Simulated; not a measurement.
# Nb2S8Pt2Rb4, PBE: a self-consistent calculation at fixed positions

Program: an electronic-structure code (development build), plane waves with its own PAW datasets. The cell is a slab in vacuum. It was generated, and needn't be a real material.

## Input

Lengths are in Å, energies in eV and positions fractional. Keys for the starting density, mixing and convergence are left out.

```yaml
crystal:
  lattice:
    - [5.913159, 0.0, 0.0]
    - [-3.008024, 11.67357, 0.0]
    - [0.0, 0.0, 18.789489]
  atoms:
    - { symbol: Nb, position: [0.666207, 0.241283, 0.213182] }
    - { symbol: Nb, position: [0.656876, 0.743609, 0.040959] }
    - { symbol: S, position: [0.939749, 0.352613, 0.14045] }
    - { symbol: S, position: [0.492565, 0.358227, 0.283689] }
    - { symbol: S, position: [0.819082, 0.126575, 0.290191] }
    - { symbol: S, position: [0.420547, 0.142216, 0.137083] }
    - { symbol: S, position: [0.380902, 0.639083, 0.109812] }
    - { symbol: S, position: [0.336034, 0.626311, 0.323074] }
    - { symbol: S, position: [0.003329, 0.86785, 0.319729] }
    - { symbol: S, position: [0.966409, 0.867786, 0.104968] }
    - { symbol: Pt, position: [0.172138, 0.252649, 0.213185] }
    - { symbol: Pt, position: [0.181299, 0.752956, 0.032723] }
    - { symbol: Rb, position: [0.482778, 0.377517, 0.040512] }
    - { symbol: Rb, position: [0.841267, 0.110599, 0.039783] }
    - { symbol: Rb, position: [0.846129, 0.596737, 0.208609] }
    - { symbol: Rb, position: [0.500101, 0.897123, 0.214092] }
kpoints:
  mp_grid: { grid: [3, 2, 1], shift: [0.0, 0.0, 0.0] }
magnetization:
  spin_polarized: false
scf:
  occupations: { method: fermi_dirac }
  lower_state_search: "off"
hamiltonian:
  pseudopotentials: { kind: paw }
  xc: pbe
basis:
  ecutwfc: 420
```

## Result

- Free energy: -54439.2146 eV per cell, -3402.4509 eV per atom (its zero depends on the PAW datasets)
- Energy extrapolated to zero smearing: -54438.8273 eV per cell
- Valence electrons: 146
- k-points at the start of the run: 4
- Spin: not polarised

Electrons near each atom are the smooth valence density's integral over a sphere (radii in Å: Nb 1.40, S 1.32, Pt 1.40, Rb 1.40). The spheres may overlap, only waves up to 11 Å⁻¹ are summed, and the values aren't ionic charges.

| Atom | Electrons |
|---|---|
| Nb 1 | 11.77 |
| Nb 2 | 11.31 |
| S 3 | 5.45 |
| S 4 | 5.29 |
| S 5 | 5.21 |
| S 6 | 5.51 |
| S 7 | 5.41 |
| S 8 | 4.84 |
| S 9 | 4.84 |
| S 10 | 5.28 |
| Pt 11 | 16.85 |
| Pt 12 | 16.79 |
| Rb 13 | 7.44 |
| Rb 14 | 7.45 |
| Rb 15 | 7.45 |
| Rb 16 | 7.45 |

Long-wave Fourier components of the smooth valence density, as its integral over the cell times exp(-iG·r), in electrons:

| h k l | d, Å | Re | Im |
|---|---|---|---|
| 0 0 1 | 18.790 | 66.3 | -96.6 |
| 0 1 0 | 11.674 | 1.06 | -1.57 |
| 0 1 1 | 9.916 | -17.3 | 12.3 |
| 0 1 -1 | 9.916 | 18.0 | 13.6 |
| 0 0 2 | 9.395 | -16.5 | -49.2 |
| 0 1 2 | 7.319 | -4.25 | 38.9 |
| 0 1 -2 | 7.319 | 4.23 | 38.5 |
| 0 0 3 | 6.263 | 7.45 | -0.04 |
| 0 2 0 | 5.837 | -51.9 | -0.78 |
| 1 -1 0 | 5.738 | 0.22 | 2.94 |
| 1 0 0 | 5.726 | -2.28 | -2.31 |
| 0 2 1 | 5.574 | -31.2 | 30.4 |
| 0 2 -1 | 5.574 | -30.1 | -30.7 |
| 0 1 3 | 5.519 | 31.0 | 30.4 |

This state isn't known to be the ground state.
